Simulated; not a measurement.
# FSc, r2SCAN: a self-consistent calculation at fixed positions

Program: an electronic-structure code (development build), plane waves with its own PAW datasets. The system is an isolated atom, molecule or cluster in a periodic box.

## Input

Lengths are in Å, energies in eV and positions fractional. Keys for the starting density, mixing and convergence are left out.

```yaml
crystal:
  lattice:
    - [11.272388, 0.0, 0.0]
    - [0.0, 13.19905, 0.0]
    - [0.0, 0.0, 11.3432]
  atoms:
    - { symbol: F, position: [0.482923072, 0.586994795, 0.483630242], spin: 1.0 }
    - { symbol: Sc, position: [0.517076928, 0.413005205, 0.516369758], spin: 1.0 }
kpoints:
  mp_grid: { grid: [1, 1, 1], shift: [0.0, 0.0, 0.0] }
magnetization:
  spin_polarized: true
scf:
  occupations: { method: gaussian, width: 0.0272 }
hamiltonian:
  pseudopotentials: { kind: paw }
  xc: r2scan
basis:
  ecutwfc: 500
```

## Result

- Free energy: -2947.8109 eV per cell, -1473.9054 eV per atom (its zero depends on the PAW datasets)
- Energy extrapolated to zero smearing: -2947.8109 eV per cell
- Valence electrons: 18
- k-points at the start of the run: 1
- Spin: collinear
- Total spin moment of the cell: about 2.0 μB

Electrons near each atom are the smooth valence density's integral over a sphere (radii in Å: F 0.96, Sc 1.40). The spheres may overlap, only waves up to 11 Å⁻¹ are summed, and the values aren't ionic charges. The spin moments are the program's own, from other spheres that don't overlap.

| Atom | Electrons | Spin moment, μB |
|---|---|---|
| F 1 | 6.62 | -0.03 |
| Sc 2 | 9.25 | 0.80 |

Long-wave Fourier components of the smooth valence density, as its integral over the cell times exp(-iG·r), in electrons:

| h k l | d, Å | Re | Im |
|---|---|---|---|
| 0 1 0 | 13.199 | -14.9 | -1.40 |
| 0 0 1 | 11.343 | -17.2 | 0.27 |
| 1 0 0 | 11.272 | -17.2 | 0.28 |
| 0 1 1 | 8.603 | 15.2 | 1.02 |
| 0 1 -1 | 8.603 | 13.4 | 1.45 |
| 1 1 0 | 8.572 | 15.3 | 1.01 |
| 1 -1 0 | 8.572 | 13.4 | -1.46 |
| 1 0 1 | 7.996 | 16.3 | -0.47 |
| 1 0 -1 | 7.996 | 16.7 | -0.01 |
| 1 1 1 | 6.839 | -15.4 | -0.69 |
| 1 1 -1 | 6.839 | -14.0 | -1.09 |
| 1 -1 1 | 6.839 | -11.9 | 1.47 |
| 1 -1 -1 | 6.839 | -13.9 | 1.11 |
| 0 2 0 | 6.599 | 7.44 | 1.91 |

This state isn't known to be the ground state.
